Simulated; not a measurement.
# SeRb2Cl6, PBE: a self-consistent calculation at fixed positions

Program: an electronic-structure code (development build), plane waves with its own PAW datasets. The cell is a slab in vacuum. It was generated, and needn't be a real material.

## Input

Lengths are in Å, energies in eV and positions fractional. Keys for the starting density, mixing and convergence are left out.

```yaml
crystal:
  lattice:
    - [10.026046, 0.0, 0.0]
    - [-0.189939, 6.980223, 0.0]
    - [0.0, 0.0, 15.556677]
  atoms:
    - { symbol: Se, position: [0.119119, 0.87142, 0.055844] }
    - { symbol: Rb, position: [0.368341, 0.371418, 0.053521] }
    - { symbol: Rb, position: [0.870801, 0.379889, 0.054066] }
    - { symbol: Cl, position: [0.633007, 0.605568, 0.165298] }
    - { symbol: Cl, position: [0.131538, 0.113776, 0.160659] }
    - { symbol: Cl, position: [0.124749, 0.620673, 0.155439] }
    - { symbol: Cl, position: [0.636785, 0.133946, 0.169407] }
    - { symbol: Cl, position: [0.358189, 0.876695, 0.056822] }
    - { symbol: Cl, position: [0.882732, 0.874508, 0.052785] }
kpoints:
  mp_grid: { grid: [2, 3, 1], shift: [0.0, 0.5, 0.0] }
magnetization:
  spin_polarized: false
scf:
  occupations: { method: fermi_dirac }
  lower_state_search: "off"
hamiltonian:
  pseudopotentials: { kind: paw }
  xc: pbe
basis:
  ecutwfc: 420
```

## Result

- Free energy: -18486.9138 eV per cell, -2054.1015 eV per atom (its zero depends on the PAW datasets)
- Energy extrapolated to zero smearing: -18486.7820 eV per cell
- Valence electrons: 76
- k-points at the start of the run: 4
- Spin: not polarised

Electrons near each atom are the smooth valence density's integral over a sphere (radii in Å: Se 1.40, Rb 1.40, Cl 1.28). The spheres may overlap, only waves up to 11 Å⁻¹ are summed, and the values aren't ionic charges.

| Atom | Electrons |
|---|---|
| Se 1 | 14.84 |
| Rb 2 | 7.43 |
| Rb 3 | 7.43 |
| Cl 4 | 6.03 |
| Cl 5 | 6.12 |
| Cl 6 | 6.13 |
| Cl 7 | 6.02 |
| Cl 8 | 6.15 |
| Cl 9 | 6.15 |

Long-wave Fourier components of the smooth valence density, as the integral over the cell of the density times exp(-iG·r), in electrons:

| h k l | d, Å | Re | Im |
|---|---|---|---|
| 0 0 1 | 15.557 | 57.9 | -39.5 |
| 1 0 0 | 10.022 | 12.1 | -10.4 |
| 1 0 1 | 8.425 | 8.61 | -14.1 |
| 1 0 -1 | 8.425 | 14.5 | -6.60 |
| 0 0 2 | 7.778 | 21.3 | -50.1 |
| 0 1 0 | 6.980 | 7.95 | 8.39 |
| 0 1 1 | 6.369 | 9.74 | 5.73 |
| 0 1 -1 | 6.369 | 5.01 | 10.7 |
| 1 0 2 | 6.145 | 2.61 | -16.6 |
| 1 0 -2 | 6.145 | 16.2 | -1.38 |
| 1 -1 0 | 5.802 | 0.08 | -16.6 |
| 1 1 0 | 5.656 | 15.4 | 0.75 |
| 1 -1 1 | 5.437 | -6.18 | -14.6 |
| 1 -1 -1 | 5.437 | 6.51 | -14.9 |

This state isn't known to be the ground state.
